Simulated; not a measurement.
# Pt5La, PBE with spin-orbit coupling: a self-consistent calculation at fixed positions

Program: an electronic-structure code (development build), plane waves with its own PAW datasets. The cell is a known structure type with other elements put in, at an estimated volume. It was generated, and needn't be a real material.

## Input

Lengths are in Å, energies in eV and positions fractional. Keys for the starting density, mixing and convergence are left out.

```yaml
crystal:
  lattice:
    - [5.355897, 0.0, 0.0]
    - [-2.677949, 4.638344, 0.0]
    - [0.0, 0.0, 4.330765]
  atoms:
    - { symbol: Pt, position: [0.5, 0.0, 0.5] }
    - { symbol: Pt, position: [0.5, 0.5, 0.5] }
    - { symbol: Pt, position: [0.0, 0.5, 0.5] }
    - { symbol: Pt, position: [0.3333, 0.6667, 0.0] }
    - { symbol: Pt, position: [0.6666, 0.3333, 0.0] }
    - { symbol: La, position: [0.0, 0.0, 0.0] }
kpoints:
  mp_grid: { grid: [4, 4, 4], shift: [0.0, 0.0, 0.0] }
magnetization:
  noncollinear: true
  spin_orbit: true
scf:
  occupations: { method: fermi_dirac, width: 0.0111 }
hamiltonian:
  pseudopotentials: { kind: paw_fr }
  xc: pbe
basis:
  ecutwfc: 420
```

## Result

- Free energy: -69047.7818 eV per cell, -11507.9636 eV per atom (its zero depends on the PAW datasets)
- Energy extrapolated to zero smearing: -69047.7804 eV per cell
- Valence electrons: 101
- k-points at the start of the run: 21
- Spin: spinor wavefunctions, with every site's spin moment under 0.01 μB

Electrons near each atom are the smooth valence density's integral over a sphere (radii in Å: Pt 1.40, La 1.40). The spheres may overlap, only waves up to 11 Å⁻¹ are summed, and the values aren't ionic charges.

| Atom | Electrons |
|---|---|
| Pt 1 | 17.20 |
| Pt 2 | 17.21 |
| Pt 3 | 17.21 |
| Pt 4 | 17.20 |
| Pt 5 | 17.20 |
| La 6 | 8.22 |

Long-wave Fourier components of the smooth valence density, as its integral over the cell times exp(-iG·r), in electrons:

| h k l | d, Å | Re | Im |
|---|---|---|---|
| 0 1 0 | 4.638 | -21.9 | 0.00 |
| 1 0 0 | 4.638 | -21.9 | 0.00 |
| 1 -1 0 | 4.638 | -21.9 | 0.00 |
| 0 0 1 | 4.331 | -7.36 | 0.00 |
| 0 1 1 | 3.166 | 4.34 | 0.00 |
| 0 1 -1 | 3.166 | 4.34 | 0.00 |
| 1 0 1 | 3.166 | 4.33 | 0.00 |
| 1 0 -1 | 3.166 | 4.33 | 0.00 |
| 1 -1 1 | 3.166 | 4.33 | 0.00 |
| 1 -1 -1 | 3.166 | 4.33 | 0.00 |
| 1 1 0 | 2.678 | 12.6 | 0.01 |
| 1 -2 0 | 2.678 | 12.6 | 0.01 |
| 2 -1 0 | 2.678 | 12.6 | 0.01 |
| 0 2 0 | 2.319 | 18.2 | 0.00 |

This state isn't known to be the ground state.
